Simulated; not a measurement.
# In3Dy, PBE: a self-consistent calculation at fixed positions

Program: an electronic-structure code (development build), plane waves with its own PAW datasets. The cell is a known structure type with other elements put in, then strained and with its atoms displaced. It was generated, and needn't be a real material.

## Input

Lengths are in Å, energies in eV and positions fractional. Keys for the starting density, mixing and convergence are left out.

```yaml
crystal:
  lattice:
    - [4.626968, 0.012071, 0.016573]
    - [0.012071, 4.631229, -0.015798]
    - [0.016573, -0.015798, 4.63654]
  atoms:
    - { symbol: In, position: [0.037308, 0.48063, 0.446359] }
    - { symbol: In, position: [0.558803, 0.984188, 0.481283] }
    - { symbol: In, position: [0.468801, 0.511609, 0.046296] }
    - { symbol: Dy, position: [0.021683, 0.020361, 0.001688] }
kpoints:
  mp_grid: { grid: [4, 4, 4], shift: [0.0, 0.5, 0.0] }
magnetization:
  spin_polarized: false
scf:
  occupations: { method: fermi_dirac }
  lower_state_search: "off"
hamiltonian:
  pseudopotentials: { kind: paw }
  xc: pbe
basis:
  ecutwfc: 420
```

## Result

- Free energy: -27396.5123 eV per cell, -6849.1281 eV per atom (its zero depends on the PAW datasets)
- Energy extrapolated to zero smearing: -27396.1201 eV per cell
- Valence electrons: 59
- k-points at the start of the run: 32
- Spin: not polarised

Electrons near each atom are the smooth valence density's integral over a sphere (radii in Å: In 1.40, Dy 1.40). The spheres may overlap, only waves up to 11 Å⁻¹ are summed, and the values aren't ionic charges.

| Atom | Electrons |
|---|---|
| In 1 | 11.54 |
| In 2 | 11.48 |
| In 3 | 11.54 |
| Dy 4 | 17.95 |

Long-wave Fourier components of the smooth valence density, as its integral over the cell times exp(-iG·r), in electrons:

| h k l | d, Å | Re | Im |
|---|---|---|---|
| 0 0 1 | 4.636 | 6.18 | -7.57 |
| 0 1 0 | 4.631 | 5.88 | -1.55 |
| 1 0 0 | 4.627 | 6.41 | -2.84 |
| 0 1 -1 | 3.288 | 5.18 | -4.91 |
| 1 0 1 | 3.287 | 4.93 | -4.11 |
| 1 1 0 | 3.282 | 5.06 | 0.58 |
| 0 1 1 | 3.265 | 4.98 | 2.85 |
| 1 -1 0 | 3.265 | 6.34 | 8.56 |
| 1 0 -1 | 3.263 | 6.43 | -4.86 |
| 1 -1 1 | 2.682 | 31.5 | -2.83 |
| 1 1 1 | 2.679 | 31.1 | -3.79 |
| 1 1 -1 | 2.678 | 29.7 | -5.68 |
| 1 -1 -1 | 2.657 | 27.9 | -4.40 |
| 0 0 2 | 2.318 | 25.1 | 1.51 |

This state isn't known to be the ground state.
